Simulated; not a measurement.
# Os2LuSi2, r2SCAN0: a self-consistent calculation at fixed positions

Program: an electronic-structure code (development build), plane waves with its own PAW datasets. The cell is strained, with displaced atoms. It was generated, and needn't be a real material.

## Input

Lengths are in Å, energies in eV and positions fractional. Keys for the starting density, mixing and convergence are left out.

```yaml
crystal:
  lattice:
    - [0.008261, 4.155166, 0.016042]
    - [4.135477, 0.008261, -0.000412]
    - [2.072348, 2.063074, -4.787069]
  atoms:
    - { symbol: Os, position: [0.742275, 0.251387, 0.503352] }
    - { symbol: Os, position: [0.296094, 0.782862, 0.485031] }
    - { symbol: Lu, position: [0.983706, 0.042347, 0.98515] }
    - { symbol: Si, position: [0.390031, 0.390027, 0.232407] }
    - { symbol: Si, position: [0.62427, 0.648262, 0.745761] }
kpoints:
  mp_grid: { grid: [3, 3, 3], shift: [0, 0, 0] }
magnetization:
  spin_polarized: false
scf:
  occupations: { method: fermi_dirac }
hamiltonian:
  pseudopotentials: { kind: paw }
  xc: r2scan0
basis:
  ecutwfc: 500
```

## Result

The hybrid ran on the mesh above. Its free energy and density were then corrected to a 5×5×4 mesh, by adding the change that an r2SCAN run showed between the two meshes.

- Free energy: -38807.5359 eV per cell, -7761.5072 eV per atom (its zero depends on the PAW datasets)
- Valence electrons: 65
- k-points at the start of the run: 14
- Spin: not polarised

Electrons near each atom are the smooth valence density's integral over a sphere (radii in Å: Os 1.40, Lu 1.40, Si 1.40). The spheres may overlap, only waves up to 11 Å⁻¹ are summed, and the values aren't ionic charges.

| Atom | Electrons |
|---|---|
| Os 1 | 15.20 |
| Os 2 | 15.22 |
| Lu 3 | 22.77 |
| Si 4 | 4.11 |
| Si 5 | 4.27 |

Long-wave Fourier components of the smooth valence density, as its integral over the cell times exp(-iG·r), in electrons:

| h k l | d, Å | Re | Im |
|---|---|---|---|
| 0 0 1 | 4.795 | -4.35 | 1.05 |
| 1 0 0 | 3.823 | 12.7 | 2.59 |
| 1 0 1 | 3.802 | 18.9 | 3.50 |
| 0 1 1 | 3.798 | 15.4 | -3.13 |
| 0 1 0 | 3.797 | 18.4 | -5.03 |
| 1 1 1 | 2.937 | 1.82 | 1.97 |
| 1 -1 0 | 2.925 | -0.03 | 6.53 |
| 1 0 -1 | 2.543 | 19.5 | -0.48 |
| 0 1 2 | 2.529 | 15.8 | -1.19 |
| 0 1 -1 | 2.529 | 12.8 | -5.21 |
| 1 0 2 | 2.524 | 14.6 | 4.47 |
| 1 1 0 | 2.510 | 28.9 | -5.71 |
| 1 -1 -1 | 2.503 | 29.4 | 3.40 |
| 1 1 2 | 2.499 | 29.5 | -1.90 |

This state isn't known to be the ground state.
